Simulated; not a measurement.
# ErTb, PBE: a self-consistent calculation at fixed positions

Program: an electronic-structure code (development build), plane waves with its own PAW datasets. The cell is a crystal's, with a point defect. It was generated, and needn't be a real material.

## Input

Lengths are in Å, energies in eV and positions fractional. Keys for the starting density, mixing and convergence are left out.

```yaml
crystal:
  lattice:
    - [-2.438169, 4.725983, 2.375231]
    - [2.384148, -0.007379, 2.335968]
    - [2.415998, 2.37152, -0.039228]
  atoms:
    - { symbol: Er, position: [0.003032, 0.002733, 0.998442] }
    - { symbol: Tb, position: [0.517343, 0.499245, 0.991509] }
kpoints:
  mp_grid: { grid: [3, 6, 6], shift: [0.0, 0.0, 0.5] }
magnetization:
  spin_polarized: false
scf:
  occupations: { method: fermi_dirac }
  lower_state_search: "off"
hamiltonian:
  pseudopotentials: { kind: paw }
  xc: pbe
basis:
  ecutwfc: 420
```

## Result

- Free energy: -22024.6972 eV per cell, -11012.3486 eV per atom (its zero depends on the PAW datasets)
- Energy extrapolated to zero smearing: -22024.0801 eV per cell
- Valence electrons: 41
- k-points at the start of the run: 54
- Spin: not polarised

Electrons near each atom are the smooth valence density's integral over a sphere (radii in Å: Er 1.40, Tb 1.40). The spheres may overlap, only waves up to 11 Å⁻¹ are summed, and the values aren't ionic charges.

| Atom | Electrons |
|---|---|
| Er 1 | 20.14 |
| Tb 2 | 17.03 |

Long-wave Fourier components of the smooth valence density, as its integral over the cell times exp(-iG·r), in electrons:

| h k l | d, Å | Re | Im |
|---|---|---|---|
| 1 0 0 | 5.527 | 3.10 | 1.39 |
| 0 1 1 | 2.880 | 2.91 | -0.76 |
| 1 0 1 | 2.876 | 2.91 | 0.49 |
| 0 1 0 | 2.845 | 2.88 | -0.29 |
| 0 0 1 | 2.783 | 24.7 | 0.72 |
| 2 0 0 | 2.764 | 24.3 | -2.87 |
| 1 -1 0 | 2.734 | 24.3 | -1.25 |
| 1 1 1 | 2.723 | 24.3 | -0.90 |
| 1 -1 -1 | 2.413 | 21.9 | -1.75 |
| 2 0 1 | 2.369 | 21.5 | -1.90 |
| 1 1 0 | 2.365 | 21.6 | -1.42 |
| 1 0 -1 | 2.221 | 2.78 | 1.09 |
| 2 -1 0 | 2.185 | 2.87 | 1.67 |
| 2 1 1 | 2.158 | 2.74 | 0.84 |

This state isn't known to be the ground state.
